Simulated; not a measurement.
# TbRu2B2, PBE: a self-consistent calculation at fixed positions

Program: an electronic-structure code (development build), plane waves with its own PAW datasets. The cell is a crystal's, with a point defect. It was generated, and needn't be a real material.

## Input

Lengths are in Å, energies in eV and positions fractional. Keys for the starting density, mixing and convergence are left out.

```yaml
crystal:
  lattice:
    - [5.570723, -0.087071, 0.104489]
    - [-2.860767, 4.805211, -0.037521]
    - [0.057236, 0.009313, 3.029187]
  atoms:
    - { symbol: Tb, position: [0.000623, 0.993577, 0.999753] }
    - { symbol: Ru, position: [0.487267, 0.472851, 0.484075] }
    - { symbol: Ru, position: [0.000749, 0.494937, 0.496918] }
    - { symbol: B, position: [0.300241, 0.648658, 0.002806] }
    - { symbol: B, position: [0.69565, 0.364567, 0.997475] }
kpoints:
  mp_grid: { grid: [4, 4, 6], shift: [0.5, 0.5, 0.5] }
magnetization:
  spin_polarized: false
scf:
  occupations: { method: fermi_dirac }
  lower_state_search: "off"
hamiltonian:
  pseudopotentials: { kind: paw }
  xc: pbe
basis:
  ecutwfc: 420
```

## Result

- Free energy: -22007.9872 eV per cell, -4401.5974 eV per atom (its zero depends on the PAW datasets)
- Energy extrapolated to zero smearing: -22007.5698 eV per cell
- Valence electrons: 57
- k-points at the start of the run: 48
- Spin: not polarised

Electrons near each atom are the smooth valence density's integral over a sphere (radii in Å: Tb 1.40, Ru 1.40, B 1.15). The spheres may overlap, only waves up to 11 Å⁻¹ are summed, and the values aren't ionic charges.

| Atom | Electrons |
|---|---|
| Tb 1 | 16.92 |
| Ru 2 | 15.31 |
| Ru 3 | 15.61 |
| B 4 | 2.81 |
| B 5 | 2.94 |

Long-wave Fourier components of the smooth valence density, as the integral over the cell of the density times exp(-iG·r), in electrons:

| h k l | d, Å | Re | Im |
|---|---|---|---|
| 1 -1 0 | 4.872 | 12.9 | -1.54 |
| 0 1 0 | 4.760 | -13.3 | -1.90 |
| 1 0 0 | 4.740 | 13.7 | -1.18 |
| 0 0 1 | 3.027 | -5.10 | -1.17 |
| 1 -2 0 | 2.795 | 13.4 | 1.03 |
| 2 -1 0 | 2.783 | -4.65 | 0.12 |
| 1 1 0 | 2.720 | 12.4 | 2.25 |
| 1 -1 1 | 2.606 | 9.40 | -0.74 |
| 1 0 1 | 2.594 | 9.59 | 1.38 |
| 0 1 1 | 2.563 | 24.9 | 3.08 |
| 0 1 -1 | 2.546 | 25.0 | 1.08 |
| 1 -1 -1 | 2.538 | 9.31 | 0.55 |
| 1 0 -1 | 2.511 | 9.55 | -0.03 |
| 2 -2 0 | 2.436 | 24.1 | -2.89 |

This state isn't known to be the ground state. Spin polarisation was switched off, and a magnetic state may lie much lower.
